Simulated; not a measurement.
# NiTbC2, PBE: a self-consistent calculation at fixed positions

Program: an electronic-structure code (development build), plane waves with its own PAW datasets. The cell is a known structure type with other elements put in, at an estimated volume. It was generated, and needn't be a real material.

## Input

Lengths are in Å, energies in eV and positions fractional. Keys for the starting density, mixing and convergence are left out.

```yaml
crystal:
  lattice:
    - [-3.539568, 0.0, 0.0]
    - [0.0, -2.24908, 3.015151]
    - [0.0, 2.24908, 3.015151]
  atoms:
    - { symbol: Ni, position: [0.5, 0.612, 0.612] }
    - { symbol: Tb, position: [0.0, 0.0, 0.0] }
    - { symbol: C, position: [0.5, 0.149, 0.455] }
    - { symbol: C, position: [0.5, 0.455, 0.149] }
kpoints:
  mp_grid: { grid: [5, 5, 5], shift: [0.0, 0.0, 0.0] }
magnetization:
  spin_polarized: false
scf:
  occupations: { method: fermi_dirac, width: 0.0378 }
  lower_state_search: "off"
hamiltonian:
  pseudopotentials: { kind: paw }
  xc: pbe
basis:
  ecutwfc: 420
```

## Result

- Free energy: -16281.0503 eV per cell, -4070.2626 eV per atom (its zero depends on the PAW datasets)
- Energy extrapolated to zero smearing: -16281.0004 eV per cell
- Valence electrons: 45
- k-points at the start of the run: 27
- Spin: not polarised

Electrons near each atom are the smooth valence density's integral over a sphere (radii in Å: Ni 1.38, Tb 1.40, C 1.06). The spheres may overlap, only waves up to 11 Å⁻¹ are summed, and the values aren't ionic charges.

| Atom | Electrons |
|---|---|
| Ni 1 | 18.47 |
| Tb 2 | 16.98 |
| C 3 | 4.24 |
| C 4 | 4.24 |

Long-wave Fourier components of the smooth valence density, as its integral over the cell times exp(-iG·r), in electrons:

| h k l | d, Å | Re | Im |
|---|---|---|---|
| 0 0 1 | 3.606 | 1.02 | 6.56 |
| 0 1 0 | 3.606 | 1.02 | 6.56 |
| 1 0 0 | 3.540 | -6.98 | 0.00 |
| 0 1 1 | 3.015 | 10.1 | -10.6 |
| 1 0 1 | 2.526 | 20.1 | -5.97 |
| 1 0 -1 | 2.526 | 20.1 | 5.97 |
| 1 1 0 | 2.526 | 20.1 | -5.97 |
| 1 -1 0 | 2.526 | 20.1 | 5.97 |
| 1 1 1 | 2.295 | 9.78 | 9.47 |
| 1 -1 -1 | 2.295 | 9.78 | -9.47 |
| 0 1 -1 | 2.249 | 19.2 | 0.00 |
| 1 1 -1 | 1.898 | -2.05 | 0.00 |
| 1 -1 1 | 1.898 | -2.05 | 0.00 |
| 0 1 2 | 1.835 | 12.7 | 8.94 |

This state isn't known to be the ground state.
